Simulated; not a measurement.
# Cd2Cu2F8, r2SCAN +U: a self-consistent calculation at fixed positions

Program: an electronic-structure code (development build), plane waves with its own PAW datasets. The cell is strained, with displaced atoms. It was generated, and needn't be a real material.

## Input

Lengths are in Å, energies in eV and positions fractional. Keys for the starting density, mixing and convergence are left out.

```yaml
crystal:
  lattice:
    - [-0.005816, 5.464338, 0.025765]
    - [5.493716, -0.005816, -0.09614]
    - [2.837058, 2.704309, -5.220991]
  atoms:
    - { symbol: Cd, position: [0.214534, 0.191334, 0.52046] }
    - { symbol: Cd, position: [0.733942, 0.79029, 0.497452] }
    - { symbol: Cu, position: [0.535794, 0.002164, 0.989838] }
    - { symbol: Cu, position: [0.997034, 0.506552, 0.988257] }
    - { symbol: F, position: [0.796141, 0.332469, 0.732176] }
    - { symbol: F, position: [0.332624, 0.463215, 0.740267] }
    - { symbol: F, position: [0.489043, 0.942801, 0.722753] }
    - { symbol: F, position: [0.955624, 0.825205, 0.757131] }
    - { symbol: F, position: [0.730593, 0.529677, 0.260231] }
    - { symbol: F, position: [0.187144, 0.639601, 0.261213] }
    - { symbol: F, position: [0.041857, 0.203991, 0.265377] }
    - { symbol: F, position: [0.59653, 0.126579, 0.22059] }
kpoints:
  mp_grid: { grid: [4, 4, 4], shift: [0.5, 0.0, 0.0] }
magnetization:
  spin_polarized: false
scf:
  occupations: { method: fermi_dirac }
  lower_state_search: "off"
hamiltonian:
  pseudopotentials: { kind: paw }
  xc: r2scan
  hubbard:
    projectors: all-electron-ortho-atomic
    sites: [{ species: Cu, l: d, u: 2.03, j: 0.59 }]
basis:
  ecutwfc: 500
```

## Result

- Free energy: -36275.6139 eV per cell, -3022.9678 eV per atom (its zero depends on the PAW datasets)
- Energy extrapolated to zero smearing: -36275.4903 eV per cell
- Valence electrons: 134
- k-points at the start of the run: 32
- Spin: not polarised

Electrons near each atom are the smooth valence density's integral over a sphere (radii in Å: Cd 1.40, Cu 1.40, F 0.96). The spheres may overlap, only waves up to 11 Å⁻¹ are summed, and the values aren't ionic charges.

| Atom | Electrons |
|---|---|
| Cd 1 | 18.63 |
| Cd 2 | 18.58 |
| Cu 3 | 18.47 |
| Cu 4 | 19.08 |
| F 5 | 6.72 |
| F 6 | 6.69 |
| F 7 | 6.75 |
| F 8 | 6.82 |
| F 9 | 6.70 |
| F 10 | 6.66 |
| F 11 | 6.74 |
| F 12 | 6.72 |

Eigenvalues of the Hubbard occupation matrices (for one spin):

- Cu 3 3d: 0.72 0.98 1.00 1.00 1.00
- Cu 4 3d: 0.66 0.98 0.99 1.00 1.00

Long-wave Fourier components of the smooth valence density, as its integral over the cell times exp(-iG·r), in electrons:

| h k l | d, Å | Re | Im |
|---|---|---|---|
| 0 0 1 | 5.183 | -2.33 | 4.17 |
| 0 1 1 | 4.925 | -12.1 | 3.84 |
| 1 0 0 | 4.853 | 3.36 | 8.71 |
| 1 0 1 | 4.815 | 0.63 | 0.64 |
| 0 1 0 | 4.783 | 5.46 | -2.67 |
| 1 -1 0 | 3.877 | -12.0 | 5.90 |
| 1 1 1 | 3.870 | -8.09 | 9.29 |
| 1 -1 -1 | 3.153 | -55.0 | -4.21 |
| 1 1 2 | 3.128 | -57.4 | -5.28 |
| 1 1 0 | 3.074 | -50.6 | 2.04 |
| 1 -1 1 | 3.058 | -54.4 | 0.95 |
| 0 1 2 | 2.972 | 6.66 | 0.17 |
| 1 0 -1 | 2.933 | -3.64 | 6.61 |
| 1 0 2 | 2.908 | -1.98 | 5.35 |

This state isn't known to be the ground state.
